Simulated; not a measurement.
# Ca4Al8, r2SCAN: a self-consistent calculation at fixed positions

Program: an electronic-structure code (development build), plane waves with its own PAW datasets. The cell is a slab in vacuum. It was generated, and needn't be a real material.

## Input

Lengths are in Å, energies in eV and positions fractional. Keys for the starting density, mixing and convergence are left out.

```yaml
crystal:
  lattice:
    - [5.623486, 0.0, 0.0]
    - [2.705579, 4.851825, 0.0]
    - [0.0, 0.0, 24.73365452]
  atoms:
    - { symbol: Ca, position: [0.352228, 0.389249, 0.46428939] }
    - { symbol: Ca, position: [0.735071, 0.707758, 0.6563387] }
    - { symbol: Ca, position: [0.051275, 0.00338, 0.43205041] }
    - { symbol: Ca, position: [0.40969, 0.388086, 0.60965051] }
    - { symbol: Al, position: [0.615245, 0.525584, 0.34366131] }
    - { symbol: Al, position: [0.906265, 0.875695, 0.54353384] }
    - { symbol: Al, position: [0.545648, 0.061121, 0.34918295] }
    - { symbol: Al, position: [0.913335, 0.353822, 0.53786626] }
    - { symbol: Al, position: [0.025544, 0.560465, 0.35474815] }
    - { symbol: Al, position: [0.445785, 0.835041, 0.53696596] }
    - { symbol: Al, position: [0.710458, 0.749803, 0.44040294] }
    - { symbol: Al, position: [0.047242, 0.06067, 0.63117511] }
kpoints:
  mp_grid: { grid: [4, 4, 1], shift: [0.0, 0.0, 0.0] }
magnetization:
  spin_polarized: false
scf:
  occupations: { method: gaussian, width: 0.052 }
  lower_state_search: "off"
hamiltonian:
  pseudopotentials: { kind: paw }
  xc: r2scan
efield:
  axis: 3
  dipole_correction: true
  amplitude: 0.108
basis:
  ecutwfc: 500
```

## Result

- Free energy: -11609.4374 eV per cell, -967.4531 eV per atom (its zero depends on the PAW datasets)
- Energy extrapolated to zero smearing: -11609.4346 eV per cell
- Valence electrons: 64
- k-points at the start of the run: 10
- Spin: not polarised

Electrons near each atom are the smooth valence density's integral over a sphere (radii in Å: Ca 1.40, Al 1.40). The spheres may overlap, only waves up to 11 Å⁻¹ are summed, and the values aren't ionic charges.

| Atom | Electrons |
|---|---|
| Ca 1 | 8.50 |
| Ca 2 | 8.39 |
| Ca 3 | 8.53 |
| Ca 4 | 8.46 |
| Al 5 | 1.91 |
| Al 6 | 2.10 |
| Al 7 | 1.89 |
| Al 8 | 2.08 |
| Al 9 | 2.02 |
| Al 10 | 2.06 |
| Al 11 | 2.10 |
| Al 12 | 1.97 |

Long-wave Fourier components of the smooth valence density, as the integral over the cell of the density times exp(-iG·r), in electrons:

| h k l | d, Å | Re | Im |
|---|---|---|---|
| 0 0 1 | 24.734 | -50.1 | 4.25 |
| 0 0 2 | 12.367 | 19.5 | -3.90 |
| 0 0 3 | 8.245 | 5.81 | -2.30 |
| 0 0 4 | 6.183 | -13.0 | 11.0 |
| 0 0 5 | 4.947 | 6.52 | -16.6 |
| 1 0 0 | 4.912 | -3.01 | -1.51 |
| 0 1 0 | 4.852 | -4.89 | -0.21 |
| 1 1 0 | 4.819 | 0.00 | 7.10 |
| 1 0 1 | 4.817 | -2.40 | 0.06 |
| 1 0 -1 | 4.817 | 6.10 | 8.04 |
| 0 1 1 | 4.761 | 0.13 | -2.29 |
| 0 1 -1 | 4.761 | 6.26 | 6.59 |
| 1 1 1 | 4.730 | -2.58 | -11.3 |
| 1 1 -1 | 4.730 | -1.75 | -2.45 |

This state isn't known to be the ground state.
